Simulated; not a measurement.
# F8Na2Au2, PBE: a self-consistent calculation at fixed positions

Program: an electronic-structure code (development build), plane waves with its own PAW datasets. The cell is strained, with displaced atoms. It was generated, and needn't be a real material.

## Input

Lengths are in Å, energies in eV and positions fractional. Keys for the starting density, mixing and convergence are left out.

```yaml
crystal:
  lattice:
    - [0.053838, 5.509763, -0.028311]
    - [5.563167, 0.053838, -0.092798]
    - [2.894802, 2.808129, -5.225772]
  atoms:
    - { symbol: F, position: [0.808243, 0.299534, 0.722853] }
    - { symbol: F, position: [0.317801, 0.431514, 0.731611] }
    - { symbol: F, position: [0.477379, 0.931302, 0.736225] }
    - { symbol: F, position: [0.96728, 0.829677, 0.710622] }
    - { symbol: F, position: [0.68843, 0.527867, 0.251321] }
    - { symbol: F, position: [0.190495, 0.703466, 0.263853] }
    - { symbol: F, position: [0.051817, 0.191326, 0.256177] }
    - { symbol: F, position: [0.543125, 0.073029, 0.268066] }
    - { symbol: Na, position: [0.268369, 0.237076, 0.500839] }
    - { symbol: Na, position: [0.74323, 0.750411, 0.498028] }
    - { symbol: Au, position: [0.507185, 0.991024, 0.987042] }
    - { symbol: Au, position: [0.019416, 0.51428, 0.002814] }
kpoints:
  mp_grid: { grid: [4, 4, 4], shift: [0.0, 0.0, 0.0] }
magnetization:
  spin_polarized: false
scf:
  occupations: { method: tetrahedron }
  lower_state_search: "off"
hamiltonian:
  pseudopotentials: { kind: paw }
  xc: pbe
basis:
  ecutwfc: 420
```

## Result

- Free energy: -35735.6996 eV per cell, -2977.9750 eV per atom (its zero depends on the PAW datasets)
- Valence electrons: 112
- k-points at the start of the run: 36
- Spin: not polarised

Electrons near each atom are the smooth valence density's integral over a sphere (radii in Å: F 0.96, Na 1.40, Au 1.40). The spheres may overlap, only waves up to 11 Å⁻¹ are summed, and the values aren't ionic charges.

| Atom | Electrons |
|---|---|
| F 1 | 6.72 |
| F 2 | 6.66 |
| F 3 | 6.72 |
| F 4 | 6.66 |
| F 5 | 6.73 |
| F 6 | 6.72 |
| F 7 | 6.71 |
| F 8 | 6.64 |
| Na 9 | 8.45 |
| Na 10 | 8.37 |
| Au 11 | 18.18 |
| Au 12 | 18.13 |

Long-wave Fourier components of the smooth valence density, as the integral over the cell of the density times exp(-iG·r), in electrons:

| h k l | d, Å | Re | Im |
|---|---|---|---|
| 0 0 1 | 5.163 | 9.90 | 0.67 |
| 0 1 1 | 4.965 | -2.40 | 4.62 |
| 1 0 1 | 4.880 | -0.40 | -3.32 |
| 1 0 0 | 4.841 | -1.93 | -0.95 |
| 0 1 0 | 4.829 | 1.70 | 0.20 |
| 1 1 1 | 3.951 | -22.3 | -0.23 |
| 1 -1 0 | 3.876 | -21.2 | 0.05 |
| 1 1 2 | 3.185 | -38.6 | -0.82 |
| 1 -1 -1 | 3.124 | -32.7 | 2.47 |
| 1 1 0 | 3.092 | -34.0 | 2.86 |
| 1 -1 1 | 3.076 | -39.1 | 3.62 |
| 0 1 2 | 2.971 | 0.00 | 6.45 |
| 1 0 2 | 2.932 | 1.24 | -5.21 |
| 1 0 -1 | 2.906 | 0.97 | 0.36 |

This state isn't known to be the ground state.
